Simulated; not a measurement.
# CoO2H, HSE06: a self-consistent calculation at fixed positions

Program: an electronic-structure code (development build), plane waves with its own PAW datasets. The cell is strained, with displaced atoms. It was generated, and needn't be a real material.

## Input

Lengths are in Å, energies in eV and positions fractional. Keys for the starting density, mixing and convergence are left out.

```yaml
crystal:
  lattice:
    - [2.949898, -0.003537, 0.035033]
    - [-1.478012, 2.568166, -0.039928]
    - [-1.422107, 0.817444, 4.371147]
  atoms:
    - { symbol: Co, position: [0.020982, 0.008471, 0.028173], spin: 3.0 }
    - { symbol: O, position: [0.437092, 0.593685, 0.188694] }
    - { symbol: O, position: [0.542725, 0.350286, 0.786123] }
    - { symbol: H, position: [0.525785, 0.510855, 0.461492] }
kpoints:
  mp_grid: { grid: [4, 4, 3], shift: [0, 0, 0] }
magnetization:
  spin_polarized: true
scf:
  occupations: { method: fermi_dirac }
hamiltonian:
  pseudopotentials: { kind: paw }
  xc: hse06
basis:
  ecutwfc: 420
```

## Result

The hybrid ran on the mesh above. Its free energy and density were then corrected to a 7×7×4 mesh, by adding the change that a PBE run showed between the two meshes.

- Free energy: -6273.0666 eV per cell, -1568.2666 eV per atom (its zero depends on the PAW datasets)
- Valence electrons: 30
- k-points at the start of the run: 26
- Spin: collinear
- Total spin moment of the cell: about 0.0 μB

Electrons near each atom are the smooth valence density's integral over a sphere (radii in Å: Co 1.39, O 0.95, H 0.66). The spheres may overlap, only waves up to 11 Å⁻¹ are summed, and the values aren't ionic charges. The spin moments are the program's own, from other spheres that don't overlap.

| Atom | Electrons | Spin moment, μB |
|---|---|---|
| Co 1 | 17.95 | 0.01 |
| O 2 | 5.92 | 0.00 |
| O 3 | 5.69 | -0.01 |
| H 4 | 0.68 | 0.00 |

Long-wave Fourier components of the smooth valence density, as the integral over the cell of the density times exp(-iG·r), in electrons:

| h k l | d, Å | Re | Im |
|---|---|---|---|
| 0 0 1 | 4.395 | 16.6 | -2.36 |
| 0 1 0 | 2.527 | 5.31 | -1.56 |
| 1 0 0 | 2.514 | 3.39 | -1.91 |
| 1 -1 -1 | 2.499 | 5.36 | 2.31 |
| 1 -1 0 | 2.410 | 14.8 | -1.27 |
| 0 1 1 | 2.377 | 14.2 | -1.56 |
| 1 0 -1 | 2.373 | 11.4 | 0.34 |
| 0 0 2 | 2.197 | 4.37 | -4.32 |
| 0 1 -1 | 2.042 | 4.52 | 0.53 |
| 1 0 1 | 2.031 | 5.92 | -3.40 |
| 1 -1 -2 | 1.993 | 4.25 | 3.84 |
| 1 -1 1 | 1.865 | 13.8 | -2.53 |
| 1 0 -2 | 1.824 | 13.3 | 1.61 |
| 0 1 2 | 1.823 | 12.7 | -1.94 |

This state isn't known to be the ground state. The atoms' spin moments are those before the correction to the finer mesh. A hybrid can settle in a wrong state on a partly filled d or f shell, so these values are doubtful.
